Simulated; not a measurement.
# Bi2Cd2Ce2S4, a composed functional: a self-consistent calculation at fixed positions

Program: an electronic-structure code (development build), plane waves with its own PAW datasets. The cell is a known structure type with other elements put in, at an estimated volume. It was generated, and needn't be a real material.

## Input

Lengths are in Å, energies in eV and positions fractional. Keys for the starting density, mixing and convergence are left out.

```yaml
crystal:
  lattice:
    - [0.0, 4.034712, 0.0]
    - [6.573251, -2.017356, 0.0]
    - [0.150676, 0.0, -9.809394]
  atoms:
    - { symbol: Bi, position: [0.28679, 0.57358, 0.31286] }
    - { symbol: Bi, position: [0.71321, 0.42642, 0.68714] }
    - { symbol: Cd, position: [0.0, 0.0, 0.5] }
    - { symbol: Cd, position: [0.0, 0.0, 0.0] }
    - { symbol: Ce, position: [0.36088, 0.72176, 0.9234] }
    - { symbol: Ce, position: [0.63912, 0.27824, 0.0766] }
    - { symbol: S, position: [0.92128, 0.84256, 0.25835] }
    - { symbol: S, position: [0.07872, 0.15744, 0.74165] }
    - { symbol: S, position: [0.35803, 0.71606, 0.55798] }
    - { symbol: S, position: [0.64197, 0.28394, 0.44202] }
kpoints:
  mp_grid: { grid: [5, 3, 2], shift: [0.5, 0.0, 0.5] }
magnetization:
  spin_polarized: false
scf:
  occupations: { method: fermi_dirac }
  lower_state_search: standard
hamiltonian:
  pseudopotentials: { kind: paw }
  xc: { exchange: r2scan, correlation: pbe }
basis:
  ecutwfc: 500
```

## Result

- Free energy: -58155.5167 eV per cell, -5815.5517 eV per atom (its zero depends on the PAW datasets)
- Energy extrapolated to zero smearing: -58155.2391 eV per cell
- Valence electrons: 118
- k-points at the start of the run: 15
- Spin: not polarised

Electrons near each atom are the smooth valence density's integral over a sphere (radii in Å: Bi 1.40, Cd 1.40, Ce 1.40, S 1.32). The spheres may overlap, only waves up to 11 Å⁻¹ are summed, and the values aren't ionic charges.

| Atom | Electrons |
|---|---|
| Bi 1 | 12.69 |
| Bi 2 | 12.69 |
| Cd 3 | 18.60 |
| Cd 4 | 19.14 |
| Ce 5 | 9.34 |
| Ce 6 | 9.34 |
| S 7 | 5.32 |
| S 8 | 5.32 |
| S 9 | 5.34 |
| S 10 | 5.34 |

Long-wave Fourier components of the smooth valence density, as its integral over the cell times exp(-iG·r), in electrons:

| h k l | d, Å | Re | Im |
|---|---|---|---|
| 0 0 1 | 9.809 | -2.56 | 0.00 |
| 0 1 0 | 6.572 | 13.6 | 0.00 |
| 0 1 1 | 5.499 | 13.8 | 0.00 |
| 0 1 -1 | 5.422 | 0.66 | 0.00 |
| 0 0 2 | 4.905 | 25.2 | 0.00 |
| 0 1 2 | 3.960 | 24.6 | 0.00 |
| 0 1 -2 | 3.902 | 49.6 | 0.00 |
| 1 0 0 | 3.857 | 20.2 | 0.00 |
| 1 -1 0 | 3.857 | 20.2 | 0.00 |
| 1 0 1 | 3.595 | -8.70 | 0.00 |
| 1 -1 -1 | 3.595 | -8.70 | 0.00 |
| 1 0 -1 | 3.584 | 6.27 | 0.00 |
| 1 -1 1 | 3.584 | 6.27 | 0.00 |
| 0 2 0 | 3.286 | 21.3 | 0.00 |

This state isn't known to be the ground state.
